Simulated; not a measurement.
# SmCl2, PBE +U: a self-consistent calculation at fixed positions

Program: an electronic-structure code (development build), plane waves with its own PAW datasets. The cell is a known structure type with other elements put in, at an estimated volume. It was generated, and needn't be a real material.

## Input

Lengths are in Å, energies in eV and positions fractional. Keys for the starting density, mixing and convergence are left out.

```yaml
crystal:
  lattice:
    - [0.0, 3.51009363, 3.51009363]
    - [3.51009363, 0.0, 3.51009363]
    - [3.51009363, 3.51009363, 0.0]
  atoms:
    - { symbol: Sm, position: [0.0, 0.0, 0.0], spin: 5.0 }
    - { symbol: Cl, position: [0.25, 0.25, 0.25] }
    - { symbol: Cl, position: [0.75, 0.75, 0.75] }
kpoints:
  mp_grid: { grid: [5, 5, 5], shift: [0.0, 0.0, 0.0] }
magnetization:
  spin_polarized: true
scf:
  occupations: { method: fermi_dirac, width: 0.0375 }
hamiltonian:
  pseudopotentials: { kind: paw }
  xc: pbe
  hubbard:
    sites: [{ species: Sm, l: f, u_eff: 6.27 }]
    projectors: all-electron-ortho-atomic
basis:
  ecutwfc: 420
```

## Result

- Free energy: -10410.3733 eV per cell, -3470.1244 eV per atom (its zero depends on the PAW datasets)
- Energy extrapolated to zero smearing: -10410.3733 eV per cell
- Valence electrons: 30
- k-points at the start of the run: 10
- Spin: collinear
- Total spin moment of the cell: about 6.0 μB

Electrons near each atom are the smooth valence density's integral over a sphere (radii in Å: Sm 1.40, Cl 1.28). The spheres may overlap, only waves up to 11 Å⁻¹ are summed, and the values aren't ionic charges. The spin moments are the program's own, from other spheres that don't overlap.

| Atom | Electrons | Spin moment, μB |
|---|---|---|
| Sm 1 | 13.74 | 5.90 |
| Cl 2 | 6.25 | -0.01 |
| Cl 3 | 6.25 | -0.01 |

Eigenvalues of the Hubbard occupation matrices (spin up; spin down):

- Sm 1 4f: 0.01 1.00 1.00 1.00 1.00 1.00 1.00; 0.00 0.00 0.00 0.00 0.00 0.00 0.00

Long-wave Fourier components of the smooth valence density, as the integral over the cell of the density times exp(-iG·r), in electrons:

| h k l | d, Å | Re | Im |
|---|---|---|---|
| 0 1 0 | 4.053 | 11.1 | 0.00 |
| 1 0 0 | 4.053 | 11.1 | 0.00 |
| 1 1 1 | 4.053 | 11.1 | 0.00 |
| 0 0 1 | 4.053 | 11.1 | 0.00 |
| 1 1 0 | 3.510 | 1.46 | 0.00 |
| 0 1 1 | 3.510 | 1.46 | 0.00 |
| 1 0 1 | 3.510 | 1.46 | 0.00 |
| 1 -1 0 | 2.482 | 12.4 | 0.00 |
| 1 2 1 | 2.482 | 12.4 | 0.00 |
| 2 1 1 | 2.482 | 12.4 | 0.00 |
| 0 1 -1 | 2.482 | 12.4 | 0.00 |
| 1 0 -1 | 2.482 | 12.4 | 0.00 |
| 1 1 2 | 2.482 | 12.4 | 0.00 |
| 0 2 1 | 2.117 | 5.85 | 0.00 |

This state isn't known to be the ground state. An open f shell has many self-consistent states, and a run often ends in a higher one.
